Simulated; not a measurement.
# P8Ni7Y4, LDA: a self-consistent calculation at fixed positions

Program: an electronic-structure code (development build), plane waves with its own PAW datasets. The cell is a crystal's, with a point defect. It was generated, and needn't be a real material.

## Input

Lengths are in Å, energies in eV and positions fractional. Keys for the starting density, mixing and convergence are left out.

```yaml
crystal:
  lattice:
    - [1.927521, 5.679782, 4.525143]
    - [5.531508, -1.826529, 4.546175]
    - [1.930479, 1.953536, -4.601142]
  atoms:
    - { symbol: P, position: [0.20228, 0.081002, 0.513466] }
    - { symbol: P, position: [0.189861, 0.591212, 0.020738] }
    - { symbol: P, position: [0.711667, 0.348124, 0.307087] }
    - { symbol: P, position: [0.672678, 0.849792, 0.786083] }
    - { symbol: P, position: [0.319781, 0.162907, 0.255641] }
    - { symbol: P, position: [0.303452, 0.675485, 0.726869] }
    - { symbol: P, position: [0.833832, 0.406244, 0.959542] }
    - { symbol: P, position: [0.829551, 0.889958, 0.444143] }
    - { symbol: Ni, position: [0.373366, 0.438469, 0.277475] }
    - { symbol: Ni, position: [0.378551, 0.914278, 0.777955] }
    - { symbol: Ni, position: [0.86977, 0.166059, 0.537617] }
    - { symbol: Ni, position: [0.880078, 0.674783, 0.051273] }
    - { symbol: Ni, position: [0.117181, 0.306021, 0.950578] }
    - { symbol: Ni, position: [0.625824, 0.066651, 0.202304] }
    - { symbol: Ni, position: [0.627835, 0.55421, 0.689529] }
    - { symbol: "Y", position: [0.010489, 0.990904, 0.985509] }
    - { symbol: "Y", position: [0.009363, 0.498714, 0.511433] }
    - { symbol: "Y", position: [0.4747, 0.241702, 0.749224] }
    - { symbol: "Y", position: [0.512668, 0.731319, 0.237388] }
kpoints:
  mp_grid: { grid: [3, 3, 4], shift: [0.5, 0.0, 0.5] }
magnetization:
  spin_polarized: false
scf:
  occupations: { method: fermi_dirac }
  lower_state_search: "off"
hamiltonian:
  pseudopotentials: { kind: paw }
  xc: lda
basis:
  ecutwfc: 420
```

## Result

- Free energy: -61223.3077 eV per cell, -3222.2794 eV per atom (its zero depends on the PAW datasets)
- Energy extrapolated to zero smearing: -61223.2127 eV per cell
- Valence electrons: 210
- k-points at the start of the run: 18
- Spin: not polarised

Electrons near each atom are the smooth valence density's integral over a sphere (radii in Å: P 1.39, Ni 1.38, Y 1.40). The spheres may overlap, only waves up to 11 Å⁻¹ are summed, and the values aren't ionic charges.

| Atom | Electrons |
|---|---|
| P 1 | 5.21 |
| P 2 | 5.31 |
| P 3 | 5.41 |
| P 4 | 5.30 |
| P 5 | 5.41 |
| P 6 | 5.40 |
| P 7 | 5.71 |
| P 8 | 5.26 |
| Ni 9 | 18.38 |
| Ni 10 | 18.72 |
| Ni 11 | 18.56 |
| Ni 12 | 18.73 |
| Ni 13 | 18.56 |
| Ni 14 | 18.47 |
| Ni 15 | 18.56 |
| Y 16 | 9.11 |
| Y 17 | 9.15 |
| Y 18 | 9.19 |
| Y 19 | 9.13 |

Long-wave Fourier components of the smooth valence density, as its integral over the cell times exp(-iG·r), in electrons:

| h k l | d, Å | Re | Im |
|---|---|---|---|
| 1 0 0 | 6.962 | -10.4 | 10.5 |
| 0 1 0 | 6.489 | -7.05 | -13.2 |
| 1 1 0 | 5.881 | -13.5 | -6.63 |
| 0 0 1 | 5.021 | 13.4 | 4.11 |
| 0 1 -1 | 4.778 | 7.56 | 9.55 |
| 1 1 -1 | 4.575 | -79.8 | 1.36 |
| 1 0 -1 | 4.113 | 6.02 | -14.5 |
| 1 -1 0 | 4.088 | 5.03 | 14.7 |
| 1 0 1 | 4.033 | 17.5 | -8.27 |
| 2 1 0 | 3.643 | -13.5 | 6.37 |
| 1 -1 1 | 3.511 | 19.2 | -14.6 |
| 2 0 0 | 3.481 | 12.6 | 15.3 |
| 0 1 1 | 3.471 | -5.17 | 15.0 |
| 1 2 -1 | 3.451 | 4.53 | 9.92 |

This state isn't known to be the ground state.
